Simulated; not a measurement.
# PtRb2Br6, a composed functional: a self-consistent calculation at fixed positions

Program: an electronic-structure code (development build), plane waves with its own PAW datasets. The cell is a known structure type with other elements put in, then strained and with its atoms displaced. It was generated, and needn't be a real material.

## Input

Lengths are in Å, energies in eV and positions fractional. Keys for the starting density, mixing and convergence are left out.

```yaml
crystal:
  lattice:
    - [0.050237, 5.12326, 5.270804]
    - [5.162136, 0.076497, 5.244544]
    - [5.066724, 5.001587, 0.171909]
  atoms:
    - { symbol: Pt, position: [0.002076, 0.00266, 0.002064] }
    - { symbol: Rb, position: [0.25982, 0.250983, 0.241424] }
    - { symbol: Rb, position: [0.746533, 0.759308, 0.751887] }
    - { symbol: Br, position: [0.754177, 0.235748, 0.235576] }
    - { symbol: Br, position: [0.228343, 0.761423, 0.236295] }
    - { symbol: Br, position: [0.228691, 0.767405, 0.76884] }
    - { symbol: Br, position: [0.772278, 0.229825, 0.764443] }
    - { symbol: Br, position: [0.228171, 0.239407, 0.776503] }
    - { symbol: Br, position: [0.769923, 0.758292, 0.232718] }
kpoints:
  mp_grid: { grid: [2, 2, 2], shift: [0, 0, 0] }
magnetization:
  spin_polarized: false
scf:
  occupations: { method: methfessel_paxton, width: 0.0417 }
hamiltonian:
  pseudopotentials: { kind: paw }
  xc:
    exchange: pbe
    correlation: pbe
    exx: { coeff: 0.285, omega: 0.267 }
basis:
  ecutwfc: 420
```

## Result

The hybrid ran on the mesh above. Its free energy and density were then corrected to a 3×3×3 mesh, by adding the change that a PBE run showed between the two meshes.

- Free energy: -35786.6749 eV per cell, -3976.2972 eV per atom (its zero depends on the PAW datasets)
- Valence electrons: 78
- k-points at the start of the run: 8
- Spin: not polarised

Electrons near each atom are the smooth valence density's integral over a sphere (radii in Å: Pt 1.40, Rb 1.40, Br 1.40). The spheres may overlap, only waves up to 11 Å⁻¹ are summed, and the values aren't ionic charges.

| Atom | Electrons |
|---|---|
| Pt 1 | 17.42 |
| Rb 2 | 7.46 |
| Rb 3 | 7.45 |
| Br 4 | 6.21 |
| Br 5 | 6.27 |
| Br 6 | 6.20 |
| Br 7 | 6.24 |
| Br 8 | 6.19 |
| Br 9 | 6.14 |

Long-wave Fourier components of the smooth valence density, as its integral over the cell times exp(-iG·r), in electrons:

| h k l | d, Å | Re | Im |
|---|---|---|---|
| 1 1 1 | 5.994 | 18.7 | -0.56 |
| 1 0 0 | 5.919 | 18.8 | -0.12 |
| 0 1 0 | 5.877 | 18.7 | -0.23 |
| 0 0 1 | 5.733 | 19.5 | -0.26 |
| 1 1 0 | 5.167 | 12.2 | 0.83 |
| 0 1 1 | 5.088 | 12.1 | -0.01 |
| 1 0 1 | 5.021 | 12.0 | -0.18 |
| 1 2 1 | 3.678 | 15.1 | -1.12 |
| 2 1 1 | 3.673 | 15.2 | -0.69 |
| 1 -1 0 | 3.591 | 15.0 | -0.10 |
| 1 0 -1 | 3.574 | 15.1 | -1.17 |
| 1 1 2 | 3.557 | 15.0 | -1.39 |
| 0 1 -1 | 3.533 | 14.9 | -1.04 |
| 2 2 1 | 3.160 | 11.7 | -0.68 |

This state isn't known to be the ground state.
